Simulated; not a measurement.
# K4Bi2Cd2, PBE with spin-orbit coupling: a self-consistent calculation at fixed positions

Program: an electronic-structure code (development build), plane waves with its own PAW datasets. The cell is disordered. It was generated, and needn't be a real material.

## Input

Lengths are in Å, energies in eV and positions fractional. Keys for the starting density, mixing and convergence are left out.

```yaml
crystal:
  lattice:
    - [6.442257, 0.992749, -0.10238]
    - [0.608056, 7.916007, 0.223477]
    - [-0.433347, -0.083181, 6.953455]
  atoms:
    - { symbol: K, position: [0.085853, 0.566779, 0.165665] }
    - { symbol: K, position: [0.859018, 0.204716, 0.922279] }
    - { symbol: K, position: [0.768176, 0.020966, 0.420038] }
    - { symbol: K, position: [0.626637, 0.520637, 0.476032] }
    - { symbol: Bi, position: [0.184392, 0.782894, 0.743497] }
    - { symbol: Bi, position: [0.354889, 0.159489, 0.725229] }
    - { symbol: Cd, position: [0.596574, 0.834455, 0.98831] }
    - { symbol: Cd, position: [0.288986, 0.917774, 0.316587] }
kpoints:
  mp_grid: { grid: [3, 3, 3], shift: [0.5, 0.5, 0.0] }
magnetization:
  noncollinear: true
  spin_orbit: true
scf:
  occupations: { method: cold, width: 0.2686 }
hamiltonian:
  pseudopotentials: { kind: paw_fr }
  xc: pbe
basis:
  ecutwfc: 420
```

## Result

- Free energy: -47542.9579 eV per cell, -5942.8697 eV per atom (its zero depends on the PAW datasets)
- Energy extrapolated to zero smearing: -47542.9724 eV per cell
- Valence electrons: 106
- k-points at the start of the run: 14
- Spin: spinor wavefunctions, with every site's spin moment under 0.01 μB

Electrons near each atom are the smooth valence density's integral over a sphere (radii in Å: K 1.40, Bi 1.40, Cd 1.40). The spheres may overlap, only waves up to 11 Å⁻¹ are summed, and the values aren't ionic charges.

| Atom | Electrons |
|---|---|
| K 1 | 7.82 |
| K 2 | 7.83 |
| K 3 | 7.85 |
| K 4 | 7.81 |
| Bi 5 | 12.85 |
| Bi 6 | 12.85 |
| Cd 7 | 18.64 |
| Cd 8 | 18.66 |

Long-wave Fourier components of the smooth valence density, as its integral over the cell times exp(-iG·r), in electrons:

| h k l | d, Å | Re | Im |
|---|---|---|---|
| 0 1 0 | 7.732 | 30.9 | 22.9 |
| 0 0 1 | 6.942 | 4.66 | 2.90 |
| 1 0 0 | 6.327 | -15.2 | -14.5 |
| 1 1 0 | 5.559 | -2.96 | -16.2 |
| 0 1 1 | 5.245 | 11.2 | 7.73 |
| 0 1 -1 | 5.090 | -9.60 | 8.20 |
| 1 0 -1 | 4.884 | -2.84 | 12.7 |
| 1 0 1 | 4.493 | 1.32 | 8.03 |
| 1 1 -1 | 4.453 | -8.13 | -0.27 |
| 1 -1 0 | 4.426 | -20.2 | -3.45 |
| 1 1 1 | 4.233 | -26.0 | -1.07 |
| 1 -1 -1 | 3.867 | -9.44 | 16.8 |
| 0 2 0 | 3.866 | -2.48 | 10.7 |
| 1 2 0 | 3.696 | 4.56 | -8.33 |

This state isn't known to be the ground state.
